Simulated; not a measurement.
# Y4Sr12, PBE: a self-consistent calculation at fixed positions

Program: an electronic-structure code (development build), plane waves with its own PAW datasets. The cell is a known structure type with other elements put in, at an estimated volume. It was generated, and needn't be a real material.

## Input

Lengths are in Å, energies in eV and positions fractional. Keys for the starting density, mixing and convergence are left out.

```yaml
crystal:
  lattice:
    - [8.159564, 0.0, 0.0]
    - [0.0, 8.759682, 0.0]
    - [0.0, 0.0, 5.579439]
  atoms:
    - { symbol: "Y", position: [0.367, 0.25, 0.059] }
    - { symbol: "Y", position: [0.133, 0.75, 0.559] }
    - { symbol: "Y", position: [0.867, 0.25, 0.441] }
    - { symbol: "Y", position: [0.633, 0.75, 0.941] }
    - { symbol: Sr, position: [0.525, 0.25, 0.584] }
    - { symbol: Sr, position: [0.975, 0.75, 0.084] }
    - { symbol: Sr, position: [0.025, 0.25, 0.916] }
    - { symbol: Sr, position: [0.475, 0.75, 0.416] }
    - { symbol: Sr, position: [0.166, 0.066, 0.377] }
    - { symbol: Sr, position: [0.334, 0.934, 0.877] }
    - { symbol: Sr, position: [0.666, 0.434, 0.123] }
    - { symbol: Sr, position: [0.834, 0.566, 0.623] }
    - { symbol: Sr, position: [0.834, 0.934, 0.623] }
    - { symbol: Sr, position: [0.666, 0.066, 0.123] }
    - { symbol: Sr, position: [0.334, 0.566, 0.877] }
    - { symbol: Sr, position: [0.166, 0.434, 0.377] }
kpoints:
  mp_grid: { grid: [3, 2, 3], shift: [0.5, 0.0, 0.0] }
magnetization:
  spin_polarized: false
scf:
  occupations: { method: fermi_dirac, width: 0.049 }
  lower_state_search: "off"
hamiltonian:
  pseudopotentials: { kind: paw }
  xc: pbe
basis:
  ecutwfc: 420
```

## Result

- Free energy: -57897.4541 eV per cell, -3618.5909 eV per atom (its zero depends on the PAW datasets)
- Energy extrapolated to zero smearing: -57897.3820 eV per cell
- Valence electrons: 164
- k-points at the start of the run: 8
- Spin: not polarised

Electrons near each atom are the smooth valence density's integral over a sphere (radii in Å: Y 1.40, Sr 1.40). The spheres may overlap, only waves up to 11 Å⁻¹ are summed, and the values aren't ionic charges.

| Atom | Electrons |
|---|---|
| Y 1 | 9.49 |
| Y 2 | 9.49 |
| Y 3 | 9.49 |
| Y 4 | 9.49 |
| Sr 5 | 8.37 |
| Sr 6 | 8.37 |
| Sr 7 | 8.37 |
| Sr 8 | 8.37 |
| Sr 9 | 8.45 |
| Sr 10 | 8.45 |
| Sr 11 | 8.45 |
| Sr 12 | 8.45 |
| Sr 13 | 8.45 |
| Sr 14 | 8.45 |
| Sr 15 | 8.45 |
| Sr 16 | 8.45 |

Long-wave Fourier components of the smooth valence density, as its integral over the cell times exp(-iG·r), in electrons:

| h k l | d, Å | Re | Im |
|---|---|---|---|
| 0 1 1 | 4.706 | -13.1 | 0.00 |
| 0 1 -1 | 4.706 | 13.1 | 0.00 |
| 1 0 1 | 4.606 | -16.0 | 0.00 |
| 1 0 -1 | 4.606 | -16.0 | 0.00 |
| 0 2 0 | 4.380 | -20.9 | 0.00 |
| 2 0 0 | 4.080 | -3.80 | 0.00 |
| 1 1 1 | 4.077 | -10.7 | 0.00 |
| 1 1 -1 | 4.077 | -10.7 | 0.00 |
| 1 -1 1 | 4.077 | 10.7 | 0.00 |
| 1 -1 -1 | 4.077 | 10.7 | 0.00 |
| 2 1 0 | 3.698 | 2.72 | 0.00 |
| 2 -1 0 | 3.698 | -2.72 | 0.00 |
| 2 0 1 | 3.293 | -13.1 | 0.00 |
| 2 0 -1 | 3.293 | 13.1 | 0.00 |

This state isn't known to be the ground state.
